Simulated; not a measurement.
# ReBr6K2, PBE0: a self-consistent calculation at fixed positions

Program: an electronic-structure code (development build), plane waves with its own PAW datasets. The cell matches entry 4124686 of the Crystallography Open Database, at 0.976 times its volume per atom.

## Input

Lengths are in Å, energies in eV and positions fractional. Keys for the starting density, mixing and convergence are left out.

```yaml
crystal:
  lattice:
    - [0.0, 5.18002, 5.18002]
    - [5.18002, 0.0, 5.18002]
    - [5.18002, 5.18002, 0.0]
  atoms:
    - { symbol: Re, position: [0.0, 0.0, 0.0] }
    - { symbol: Br, position: [0.761, 0.239, 0.239] }
    - { symbol: Br, position: [0.239, 0.761, 0.239] }
    - { symbol: Br, position: [0.239, 0.761, 0.761] }
    - { symbol: Br, position: [0.761, 0.239, 0.761] }
    - { symbol: Br, position: [0.239, 0.239, 0.761] }
    - { symbol: Br, position: [0.761, 0.761, 0.239] }
    - { symbol: K, position: [0.25, 0.25, 0.25] }
    - { symbol: K, position: [0.75, 0.75, 0.75] }
kpoints:
  mp_grid: { grid: [2, 2, 2], shift: [0, 0, 0] }
magnetization:
  spin_polarized: false
scf:
  occupations: { method: gaussian, width: 0.0132 }
hamiltonian:
  pseudopotentials: { kind: paw }
  xc: pbe0
basis:
  ecutwfc: 420
```

## Result

The hybrid ran on the mesh above. Its free energy and density were then corrected to a 3×3×3 mesh, by adding the change that a PBE run showed between the two meshes.

- Free energy: -30661.6630 eV per cell, -3406.8514 eV per atom (its zero depends on the PAW datasets)
- Valence electrons: 75
- k-points at the start of the run: 3
- Spin: not polarised

Electrons near each atom are the smooth valence density's integral over a sphere (radii in Å: Re 1.40, Br 1.40, K 1.40). The spheres may overlap, only waves up to 11 Å⁻¹ are summed, and the values aren't ionic charges.

| Atom | Electrons |
|---|---|
| Re 1 | 13.58 |
| Br 2 | 6.15 |
| Br 3 | 6.15 |
| Br 4 | 6.15 |
| Br 5 | 6.15 |
| Br 6 | 6.15 |
| Br 7 | 6.15 |
| K 8 | 7.78 |
| K 9 | 7.78 |

Long-wave Fourier components of the smooth valence density, as its integral over the cell times exp(-iG·r), in electrons:

| h k l | d, Å | Re | Im |
|---|---|---|---|
| 0 0 1 | 5.981 | 14.9 | 0.00 |
| 0 1 0 | 5.981 | 14.9 | 0.00 |
| 1 0 0 | 5.981 | 14.9 | 0.00 |
| 1 1 1 | 5.981 | 14.9 | 0.00 |
| 0 1 1 | 5.180 | 8.40 | 0.00 |
| 1 0 1 | 5.180 | 8.40 | 0.00 |
| 1 1 0 | 5.180 | 8.40 | 0.00 |
| 0 1 -1 | 3.663 | 13.7 | 0.00 |
| 1 0 -1 | 3.663 | 13.7 | 0.00 |
| 1 1 2 | 3.663 | 13.7 | 0.00 |
| 1 2 1 | 3.663 | 13.7 | 0.00 |
| 1 -1 0 | 3.663 | 13.7 | 0.00 |
| 2 1 1 | 3.663 | 13.7 | 0.00 |
| 0 1 2 | 3.124 | 8.04 | 0.00 |

This state isn't known to be the ground state.
